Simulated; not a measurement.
# Ni2F4, PBE: a self-consistent calculation at fixed positions

Program: an electronic-structure code (development build), plane waves with its own PAW datasets. The cell is a known structure type with other elements put in, then strained and with its atoms displaced. It was generated, and needn't be a real material.

## Input

Lengths are in Å, energies in eV and positions fractional. Keys for the starting density, mixing and convergence are left out.

```yaml
crystal:
  lattice:
    - [3.253842, -0.014281, -0.112658]
    - [-0.019719, 4.484779, 0.005742]
    - [0.373273, 0.003445, 4.065372]
  symmetry: { detect: false, time_reversal: true }
  atoms:
    - { symbol: Ni, position: [0.972811, 0.02745, 0.946649], spin: 2.0 }
    - { symbol: Ni, position: [0.559705, 0.515708, 0.524766], spin: 2.0 }
    - { symbol: F, position: [0.980803, 0.311416, 0.35303] }
    - { symbol: F, position: [0.503306, 0.79985, 0.211886] }
    - { symbol: F, position: [0.110868, 0.748826, 0.671785] }
    - { symbol: F, position: [0.476251, 0.224193, 0.824073] }
kpoints:
  mp_grid: { grid: [6, 4, 5], shift: [0.5, 0.5, 0.0] }
magnetization:
  spin_polarized: true
  magnetic_field: 206.59
scf:
  occupations: { method: fermi_dirac }
  lower_state_search: standard
hamiltonian:
  pseudopotentials: { kind: paw }
  xc: pbe
basis:
  ecutwfc: 420
```

## Result

- Free energy: -14909.7731 eV per cell, -2484.9622 eV per atom (its zero depends on the PAW datasets)
- Energy extrapolated to zero smearing: -14909.7607 eV per cell
- Valence electrons: 64
- k-points at the start of the run: 60
- Spin: collinear
- Total spin moment of the cell: about 0.0 μB

Electrons near each atom are the smooth valence density's integral over a sphere (radii in Å: Ni 1.38, F 0.96). The spheres may overlap, only waves up to 11 Å⁻¹ are summed, and the values aren't ionic charges. The spin moments are the program's own, from other spheres that don't overlap.

| Atom | Electrons | Spin moment, μB |
|---|---|---|
| Ni 1 | 18.18 | 1.45 |
| Ni 2 | 18.69 | -1.42 |
| F 3 | 6.79 | -0.06 |
| F 4 | 6.75 | 0.03 |
| F 5 | 6.84 | -0.02 |
| F 6 | 6.83 | 0.04 |

Long-wave Fourier components of the smooth valence density, as its integral over the cell times exp(-iG·r), in electrons:

| h k l | d, Å | Re | Im |
|---|---|---|---|
| 0 1 0 | 4.485 | 0.39 | -0.86 |
| 0 0 1 | 4.076 | -3.05 | 7.24 |
| 1 0 0 | 3.250 | -0.52 | 3.80 |
| 0 1 1 | 3.020 | 29.4 | -1.12 |
| 0 1 -1 | 3.013 | 26.2 | -7.21 |
| 1 -1 0 | 2.643 | 16.8 | 1.18 |
| 1 1 0 | 2.621 | 22.5 | -6.71 |
| 1 0 1 | 2.615 | 17.7 | 0.44 |
| 1 0 -1 | 2.474 | 12.0 | -3.71 |
| 1 -1 1 | 2.265 | 15.3 | 10.7 |
| 1 1 1 | 2.253 | -14.5 | 16.1 |
| 0 2 0 | 2.242 | 6.51 | -1.89 |
| 1 -1 -1 | 2.173 | -11.4 | -0.60 |
| 1 1 -1 | 2.159 | 12.3 | -1.89 |

This state isn't known to be the ground state.
